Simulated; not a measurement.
# Li4Mn2Ge2O8, PBE: a self-consistent calculation at fixed positions

Program: an electronic-structure code (development build), plane waves with its own PAW datasets. The cell is a known structure type with other elements put in, then strained and with its atoms displaced. It was generated, and needn't be a real material.

## Input

Lengths are in Å, energies in eV and positions fractional. Keys for the starting density, mixing and convergence are left out.

```yaml
crystal:
  lattice:
    - [6.481031, -0.001531, -0.00363]
    - [-0.001302, 5.517908, 0.005157]
    - [-0.002857, 0.004773, 5.091421]
  atoms:
    - { symbol: Li, position: [0.746726, 0.83002, 0.001685] }
    - { symbol: Li, position: [0.742948, 0.158858, 0.503011] }
    - { symbol: Li, position: [0.255928, 0.810729, 0.994008] }
    - { symbol: Li, position: [0.260034, 0.186262, 0.479612] }
    - { symbol: Mn, position: [0.505861, 0.318271, 0.984389] }
    - { symbol: Mn, position: [0.994159, 0.672575, 0.497728] }
    - { symbol: Ge, position: [0.004492, 0.328896, 0.984491] }
    - { symbol: Ge, position: [0.490984, 0.684095, 0.475291] }
    - { symbol: O, position: [0.495904, 0.686012, 0.14253] }
    - { symbol: O, position: [0.998333, 0.296612, 0.666286] }
    - { symbol: O, position: [0.499288, 0.372994, 0.566511] }
    - { symbol: O, position: [0.004865, 0.629781, 0.078214] }
    - { symbol: O, position: [0.788708, 0.195356, 0.103961] }
    - { symbol: O, position: [0.70991, 0.816732, 0.612288] }
    - { symbol: O, position: [0.196446, 0.170941, 0.120103] }
    - { symbol: O, position: [0.288394, 0.819537, 0.603685] }
kpoints:
  mp_grid: { grid: [3, 3, 4], shift: [0.0, 0.0, 0.0] }
magnetization:
  spin_polarized: false
scf:
  occupations: { method: methfessel_paxton, width: 0.1349 }
  lower_state_search: "off"
hamiltonian:
  pseudopotentials: { kind: paw }
  xc: pbe
basis:
  ecutwfc: 420
```

## Result

- Free energy: -21746.3733 eV per cell, -1359.1483 eV per atom (its zero depends on the PAW datasets)
- Energy extrapolated to zero smearing: -21746.3751 eV per cell
- Valence electrons: 118
- k-points at the start of the run: 19
- Spin: not polarised

Electrons near each atom are the smooth valence density's integral over a sphere (radii in Å: Li 1.40, Mn 1.40, Ge 1.40, O 0.95). The spheres may overlap, only waves up to 11 Å⁻¹ are summed, and the values aren't ionic charges.

| Atom | Electrons |
|---|---|
| Li 1 | 3.41 |
| Li 2 | 3.43 |
| Li 3 | 3.65 |
| Li 4 | 3.65 |
| Mn 5 | 14.19 |
| Mn 6 | 14.18 |
| Ge 7 | 16.12 |
| Ge 8 | 15.62 |
| O 9 | 5.80 |
| O 10 | 5.83 |
| O 11 | 5.73 |
| O 12 | 5.75 |
| O 13 | 5.79 |
| O 14 | 5.75 |
| O 15 | 5.80 |
| O 16 | 5.82 |

Long-wave Fourier components of the smooth valence density, as its integral over the cell times exp(-iG·r), in electrons:

| h k l | d, Å | Re | Im |
|---|---|---|---|
| 1 0 0 | 6.481 | 0.10 | -0.23 |
| 0 1 0 | 5.518 | -20.2 | 0.00 |
| 0 0 1 | 5.091 | 0.38 | 0.09 |
| 1 -1 0 | 4.202 | -1.72 | 5.43 |
| 1 1 0 | 4.200 | 0.16 | -5.49 |
| 1 0 -1 | 4.006 | 6.63 | -1.20 |
| 1 0 1 | 4.002 | 4.53 | 2.52 |
| 0 1 1 | 3.745 | 1.81 | -34.1 |
| 0 1 -1 | 3.738 | -3.44 | -34.3 |
| 1 -1 -1 | 3.244 | -2.58 | 1.95 |
| 1 1 1 | 3.241 | -1.97 | -2.33 |
| 2 0 0 | 3.240 | 35.9 | -0.06 |
| 1 1 -1 | 3.239 | 0.74 | 0.79 |
| 1 -1 1 | 3.238 | -1.89 | -1.44 |

This state isn't known to be the ground state.
